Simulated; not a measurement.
# GaP, a composed functional: a self-consistent calculation at fixed positions

Program: an electronic-structure code (development build), plane waves with its own PAW datasets. The cell is a known structure type with other elements put in, then strained and with its atoms displaced. It was generated, and needn't be a real material.

## Input

Lengths are in Å, energies in eV and positions fractional. Keys for the starting density, mixing and convergence are left out.

```yaml
crystal:
  lattice:
    - [0.044224, 2.83345, 2.784273]
    - [2.820056, 0.003013, 2.825484]
    - [2.781621, 2.836227, 0.041447]
  atoms:
    - { symbol: Ga, position: [0.980631, 0.998745, 0.045251] }
    - { symbol: P, position: [0.241117, 0.218942, 0.307608] }
kpoints:
  mp_grid: { grid: [6, 6, 6], shift: [0.0, 0.5, 0.0] }
magnetization:
  spin_polarized: false
scf:
  occupations: { method: fermi_dirac, width: 0.0745 }
  lower_state_search: "off"
hamiltonian:
  pseudopotentials: { kind: paw }
  xc: { exchange: r2scan, correlation: pbe }
basis:
  ecutwfc: 500
```

## Result

- Free energy: -4549.9548 eV per cell, -2274.9774 eV per atom (its zero depends on the PAW datasets)
- Energy extrapolated to zero smearing: -4549.9548 eV per cell
- Valence electrons: 18
- k-points at the start of the run: 108
- Spin: not polarised

Electrons near each atom are the smooth valence density's integral over a sphere (radii in Å: Ga 1.40, P 1.39). The spheres may overlap, only waves up to 11 Å⁻¹ are summed, and the values aren't ionic charges.

| Atom | Electrons |
|---|---|
| Ga 1 | 12.07 |
| P 2 | 4.61 |

Long-wave Fourier components of the smooth valence density, as its integral over the cell times exp(-iG·r), in electrons:

| h k l | d, Å | Re | Im |
|---|---|---|---|
| 1 1 1 | 3.266 | 9.59 | 0.70 |
| 0 1 0 | 3.261 | 9.86 | -2.02 |
| 0 0 1 | 3.201 | 8.25 | -4.57 |
| 1 0 0 | 3.197 | 9.40 | -0.94 |
| 1 0 1 | 2.833 | 7.17 | -0.94 |
| 1 1 0 | 2.783 | 7.18 | 0.76 |
| 0 1 1 | 2.778 | 6.89 | -2.12 |
| 1 2 1 | 1.996 | 7.16 | -1.01 |
| 1 1 2 | 1.986 | 6.46 | -3.04 |
| 2 1 1 | 1.986 | 7.14 | -0.24 |
| 0 1 -1 | 1.986 | 6.85 | 2.11 |
| 1 -1 0 | 1.982 | 7.11 | 0.77 |
| 1 0 -1 | 1.938 | 6.38 | 2.74 |
| 2 1 2 | 1.708 | 5.78 | -1.74 |

This state isn't known to be the ground state.
